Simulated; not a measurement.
# O4CuPd2, r2SCAN: a self-consistent calculation at fixed positions

Program: an electronic-structure code (development build), plane waves with its own PAW datasets. The cell is a known structure type with other elements put in, at an estimated volume. It was generated, and needn't be a real material.

## Input

Lengths are in Å, energies in eV and positions fractional. Keys for the starting density, mixing and convergence are left out.

```yaml
crystal:
  lattice:
    - [0.0, 3.512674, 0.0]
    - [3.512674, 0.0, 0.0]
    - [1.756337, 1.756337, -5.427223]
  atoms:
    - { symbol: O, position: [0.5, 0.0, 0.0] }
    - { symbol: O, position: [0.0, 0.5, 0.0] }
    - { symbol: O, position: [0.75, 0.25, 0.5] }
    - { symbol: O, position: [0.25, 0.75, 0.5] }
    - { symbol: Cu, position: [0.0, 0.0, 0.0] }
    - { symbol: Pd, position: [0.3531, 0.3531, 0.2938] }
    - { symbol: Pd, position: [0.6469, 0.6469, 0.7062] }
kpoints:
  mp_grid: { grid: [5, 5, 4], shift: [0.0, 0.0, 0.5] }
magnetization:
  spin_polarized: false
scf:
  occupations: { method: gaussian, width: 0.1168 }
  lower_state_search: "off"
hamiltonian:
  pseudopotentials: { kind: paw }
  xc: r2scan
basis:
  ecutwfc: 500
```

## Result

- Free energy: -22866.4580 eV per cell, -3266.6369 eV per atom (its zero depends on the PAW datasets)
- Energy extrapolated to zero smearing: -22866.4333 eV per cell
- Valence electrons: 79
- k-points at the start of the run: 30
- Spin: not polarised

Electrons near each atom are the smooth valence density's integral over a sphere (radii in Å: O 0.95, Cu 1.40, Pd 1.40). The spheres may overlap, only waves up to 11 Å⁻¹ are summed, and the values aren't ionic charges.

| Atom | Electrons |
|---|---|
| O 1 | 5.80 |
| O 2 | 5.80 |
| O 3 | 5.64 |
| O 4 | 5.64 |
| Cu 5 | 20.80 |
| Pd 6 | 17.39 |
| Pd 7 | 17.39 |

Long-wave Fourier components of the smooth valence density, as its integral over the cell times exp(-iG·r), in electrons:

| h k l | d, Å | Re | Im |
|---|---|---|---|
| 0 0 1 | 5.427 | 8.84 | 0.00 |
| 0 1 0 | 3.342 | 0.04 | 0.00 |
| 0 1 1 | 3.342 | 0.04 | 0.00 |
| 1 0 0 | 3.342 | 0.04 | 0.00 |
| 1 0 1 | 3.342 | 0.04 | 0.00 |
| 0 0 2 | 2.714 | 12.2 | 0.00 |
| 0 1 -1 | 2.520 | 31.7 | 0.00 |
| 1 0 -1 | 2.520 | 31.7 | 0.00 |
| 0 1 2 | 2.520 | 31.7 | 0.00 |
| 1 0 2 | 2.520 | 31.7 | 0.00 |
| 1 1 1 | 2.484 | 17.3 | 0.00 |
| 1 -1 0 | 2.484 | 17.3 | 0.00 |
| 1 1 0 | 2.259 | 7.55 | 0.00 |
| 1 -1 1 | 2.259 | 7.55 | 0.00 |

This state isn't known to be the ground state.
